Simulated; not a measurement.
# I2Cl4K2Pt, PBE: a self-consistent calculation at fixed positions

Program: an electronic-structure code (development build), plane waves with its own PAW datasets. The cell is a known structure type with other elements put in, at an estimated volume. It was generated, and needn't be a real material.

## Input

Lengths are in Å, energies in eV and positions fractional. Keys for the starting density, mixing and convergence are left out.

```yaml
crystal:
  lattice:
    - [-4.030789, 4.030789, 4.448637]
    - [4.030789, -4.030789, 4.448637]
    - [4.030789, 4.030789, -4.448637]
  atoms:
    - { symbol: I, position: [0.34743, 0.34743, 0.0] }
    - { symbol: I, position: [0.65257, 0.65257, 0.0] }
    - { symbol: Cl, position: [0.1997, 0.1997, 0.3994] }
    - { symbol: Cl, position: [0.1997, 0.8003, 0.0] }
    - { symbol: Cl, position: [0.8003, 0.8003, 0.6006] }
    - { symbol: Cl, position: [0.8003, 0.1997, 0.0] }
    - { symbol: K, position: [0.75, 0.25, 0.5] }
    - { symbol: K, position: [0.25, 0.75, 0.5] }
    - { symbol: Pt, position: [0.0, 0.0, 0.0] }
kpoints:
  mp_grid: { grid: [3, 3, 3], shift: [0.0, 0.0, 0.0] }
magnetization:
  spin_polarized: false
scf:
  occupations: { method: fermi_dirac }
  lower_state_search: "off"
hamiltonian:
  pseudopotentials: { kind: paw }
  xc: pbe
basis:
  ecutwfc: 420
```

## Result

- Free energy: -34951.3762 eV per cell, -3883.4862 eV per atom (its zero depends on the PAW datasets)
- Energy extrapolated to zero smearing: -34951.3739 eV per cell
- Valence electrons: 98
- k-points at the start of the run: 6
- Spin: not polarised

Electrons near each atom are the smooth valence density's integral over a sphere (radii in Å: I 1.40, Cl 1.28, K 1.40, Pt 1.40). The spheres may overlap, only waves up to 11 Å⁻¹ are summed, and the values aren't ionic charges.

| Atom | Electrons |
|---|---|
| I 1 | 15.06 |
| I 2 | 15.06 |
| Cl 3 | 6.28 |
| Cl 4 | 6.28 |
| Cl 5 | 6.28 |
| Cl 6 | 6.28 |
| K 7 | 7.77 |
| K 8 | 7.77 |
| Pt 9 | 17.21 |

Long-wave Fourier components of the smooth valence density, as its integral over the cell times exp(-iG·r), in electrons:

| h k l | d, Å | Re | Im |
|---|---|---|---|
| 0 1 0 | 5.974 | 6.17 | 0.00 |
| 0 1 -1 | 5.974 | 6.17 | 0.00 |
| 1 0 0 | 5.974 | 6.17 | 0.00 |
| 1 0 -1 | 5.974 | 6.17 | 0.00 |
| 0 0 1 | 5.700 | 32.0 | 0.00 |
| 1 -1 0 | 5.700 | 32.0 | 0.00 |
| 1 1 -1 | 4.449 | 12.5 | 0.00 |
| 1 -1 1 | 4.031 | 34.8 | 0.00 |
| 1 -1 -1 | 4.031 | 34.8 | 0.00 |
| 0 2 -1 | 3.507 | 17.4 | 0.00 |
| 1 1 0 | 3.507 | 17.4 | 0.00 |
| 1 1 -2 | 3.507 | 17.4 | 0.00 |
| 2 0 -1 | 3.507 | 17.4 | 0.00 |
| 0 1 1 | 3.341 | -4.90 | 0.00 |

This state isn't known to be the ground state.
